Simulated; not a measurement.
# HoPb, PBE: a self-consistent calculation at fixed positions

Program: an electronic-structure code (development build), plane waves with its own PAW datasets. The cell is a known structure type with other elements put in, then strained and with its atoms displaced. It was generated, and needn't be a real material.

## Input

Lengths are in Å, energies in eV and positions fractional. Keys for the starting density, mixing and convergence are left out.

```yaml
crystal:
  lattice:
    - [3.572683, 0.096052, 0.008626]
    - [0.096052, 3.485563, 0.011423]
    - [0.010706, 0.014178, 4.178316]
  atoms:
    - { symbol: Ho, position: [3.8e-05, 0.016796, 0.986783] }
    - { symbol: Pb, position: [0.484444, 0.492972, 0.471464] }
kpoints:
  mp_grid: { grid: [5, 5, 4], shift: [0.0, 0.5, 0.0] }
magnetization:
  spin_polarized: false
scf:
  occupations: { method: fermi_dirac }
  lower_state_search: "off"
hamiltonian:
  pseudopotentials: { kind: paw }
  xc: pbe
basis:
  ecutwfc: 420
```

## Result

- Free energy: -23224.3771 eV per cell, -11612.1886 eV per atom (its zero depends on the PAW datasets)
- Energy extrapolated to zero smearing: -23224.0487 eV per cell
- Valence electrons: 35
- k-points at the start of the run: 51
- Spin: not polarised

Electrons near each atom are the smooth valence density's integral over a sphere (radii in Å: Ho 1.40, Pb 1.40). The spheres may overlap, only waves up to 11 Å⁻¹ are summed, and the values aren't ionic charges.

| Atom | Electrons |
|---|---|
| Ho 1 | 19.02 |
| Pb 2 | 12.22 |

Long-wave Fourier components of the smooth valence density, as its integral over the cell times exp(-iG·r), in electrons:

| h k l | d, Å | Re | Im |
|---|---|---|---|
| 0 0 1 | 4.178 | 6.49 | -0.42 |
| 1 0 0 | 3.569 | 6.27 | -0.87 |
| 0 1 0 | 3.482 | 6.13 | -1.96 |
| 1 0 1 | 2.720 | 19.0 | 2.87 |
| 1 0 -1 | 2.707 | 19.2 | -1.59 |
| 0 1 1 | 2.683 | 18.9 | 1.17 |
| 0 1 -1 | 2.666 | 18.7 | -3.22 |
| 1 1 0 | 2.563 | 18.2 | -0.40 |
| 1 -1 0 | 2.427 | 17.3 | 1.52 |
| 1 1 1 | 2.192 | 5.88 | -1.79 |
| 1 1 -1 | 2.177 | 5.43 | -1.79 |
| 1 -1 -1 | 2.100 | 5.53 | 0.79 |
| 1 -1 1 | 2.097 | 5.44 | 0.84 |
| 0 0 2 | 2.089 | 14.0 | 3.21 |

This state isn't known to be the ground state.
